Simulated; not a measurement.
# Ru2PrGe2, PBE: a self-consistent calculation at fixed positions

Program: an electronic-structure code (development build), plane waves with its own PAW datasets. The cell is strained, with displaced atoms. It was generated, and needn't be a real material.

## Input

Lengths are in Å, energies in eV and positions fractional. Keys for the starting density, mixing and convergence are left out.

```yaml
crystal:
  lattice:
    - [0.00436, 4.244051, -0.01292]
    - [4.252839, 0.00436, 0.008382]
    - [2.118746, 2.139392, -4.99728]
  atoms:
    - { symbol: Ru, position: [0.763055, 0.234493, 0.498725] }
    - { symbol: Ru, position: [0.222867, 0.708249, 0.520815] }
    - { symbol: Pr, position: [0.016668, 0.000807, 0.987251] }
    - { symbol: Ge, position: [0.381783, 0.360446, 0.270659] }
    - { symbol: Ge, position: [0.647309, 0.649375, 0.738724] }
kpoints:
  mp_grid: { grid: [5, 5, 4], shift: [0.0, 0.0, 0.0] }
magnetization:
  spin_polarized: true
scf:
  occupations: { method: methfessel_paxton, width: 0.2139 }
hamiltonian:
  pseudopotentials: { kind: paw }
  xc: pbe
basis:
  ecutwfc: 420
```

## Result

- Free energy: -27284.6016 eV per cell, -5456.9203 eV per atom (its zero depends on the PAW datasets)
- Energy extrapolated to zero smearing: -27284.6002 eV per cell
- Valence electrons: 73
- k-points at the start of the run: 51
- Spin: collinear
- Total spin moment of the cell: about 2.2 μB

Electrons near each atom are the smooth valence density's integral over a sphere (radii in Å: Ru 1.40, Pr 1.40, Ge 1.40). The spheres may overlap, only waves up to 11 Å⁻¹ are summed, and the values aren't ionic charges. The spin moments are the program's own, from other spheres that don't overlap.

| Atom | Electrons | Spin moment, μB |
|---|---|---|
| Ru 1 | 15.42 | -0.06 |
| Ru 2 | 15.43 | -0.06 |
| Pr 3 | 10.40 | 2.08 |
| Ge 4 | 13.52 | 0.00 |
| Ge 5 | 13.65 | 0.00 |

Long-wave Fourier components of the smooth valence density, as its integral over the cell times exp(-iG·r), in electrons:

| h k l | d, Å | Re | Im |
|---|---|---|---|
| 0 0 1 | 4.995 | -19.6 | 2.45 |
| 0 1 0 | 3.919 | -7.83 | 0.02 |
| 1 0 1 | 3.915 | -8.34 | 1.61 |
| 0 1 1 | 3.907 | -7.97 | 1.56 |
| 1 0 0 | 3.898 | -4.14 | 0.68 |
| 1 1 1 | 3.007 | 5.75 | -6.27 |
| 1 -1 0 | 3.001 | 5.65 | 0.91 |
| 1 0 2 | 2.628 | 18.6 | -1.89 |
| 0 1 -1 | 2.627 | 22.1 | 0.22 |
| 0 1 2 | 2.617 | 18.9 | -0.46 |
| 1 0 -1 | 2.612 | 15.4 | -2.06 |
| 1 -1 1 | 2.580 | 17.6 | -3.07 |
| 1 1 2 | 2.578 | 20.2 | 2.02 |
| 1 1 0 | 2.575 | 17.1 | 3.53 |

This state isn't known to be the ground state. An open f shell has many self-consistent states, and a run often ends in a higher one.
